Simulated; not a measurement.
# AgO2Fe, a composed functional: a self-consistent calculation at fixed positions

Program: an electronic-structure code (development build), plane waves with its own PAW datasets. The cell matches entry 4331398 of the Crystallography Open Database, at 0.981 times its volume per atom.

## Input

Lengths are in Å, energies in eV and positions fractional. Keys for the starting density, mixing and convergence are left out.

```yaml
crystal:
  lattice:
    - [1.50992985, 0.87175582, 6.15743939]
    - [-1.50992985, 0.87175582, 6.15743939]
    - [0.0, -1.74352158, 6.15743939]
  atoms:
    - { symbol: Ag, position: [0.0, 0.0, 0.0] }
    - { symbol: O, position: [0.1112, 0.1112, 0.1112] }
    - { symbol: O, position: [0.8888, 0.8888, 0.8888] }
    - { symbol: Fe, position: [0.5, 0.5, 0.5], spin: 4.0 }
kpoints:
  mp_grid: { grid: [7, 7, 7], shift: [0, 0, 0] }
magnetization:
  spin_polarized: true
scf:
  occupations: { method: fermi_dirac }
hamiltonian:
  pseudopotentials: { kind: paw }
  xc:
    exchange: pbe
    correlation: pbe
    exx: { coeff: 0.175, omega: 0.187 }
basis:
  ecutwfc: 420
```

## Result

- Free energy: -13205.8071 eV per cell, -3301.4518 eV per atom (its zero depends on the PAW datasets)
- Energy extrapolated to zero smearing: -13205.8070 eV per cell
- Valence electrons: 47
- k-points at the start of the run: 44
- Spin: collinear
- Total spin moment of the cell: about 5.0 μB

Electrons near each atom are the smooth valence density's integral over a sphere (radii in Å: Ag 1.40, O 0.95, Fe 1.40). The spheres may overlap, only waves up to 11 Å⁻¹ are summed, and the values aren't ionic charges. The spin moments are the program's own, from other spheres that don't overlap.

| Atom | Electrons | Spin moment, μB |
|---|---|---|
| Ag 1 | 18.18 | 0.03 |
| O 2 | 5.76 | 0.31 |
| O 3 | 5.76 | 0.31 |
| Fe 4 | 15.79 | 3.98 |

Long-wave Fourier components of the smooth valence density, as its integral over the cell times exp(-iG·r), in electrons:

| h k l | d, Å | Re | Im |
|---|---|---|---|
| 1 1 1 | 6.157 | -3.01 | 0.00 |
| 2 2 2 | 3.079 | 19.7 | 0.00 |
| 0 0 1 | 2.590 | 7.16 | 0.00 |
| 0 1 0 | 2.590 | 7.16 | 0.00 |
| 1 0 0 | 2.590 | 7.16 | 0.00 |
| 1 1 0 | 2.516 | 22.2 | 0.00 |
| 0 1 1 | 2.516 | 22.2 | 0.00 |
| 1 0 1 | 2.516 | 22.2 | 0.00 |
| 1 1 2 | 2.276 | 12.5 | 0.00 |
| 1 2 1 | 2.276 | 12.5 | 0.00 |
| 2 1 1 | 2.276 | 12.5 | 0.00 |
| 2 2 1 | 2.135 | -5.88 | 0.00 |
| 1 2 2 | 2.135 | -5.88 | 0.00 |
| 2 1 2 | 2.135 | -5.88 | 0.00 |

This state isn't known to be the ground state.
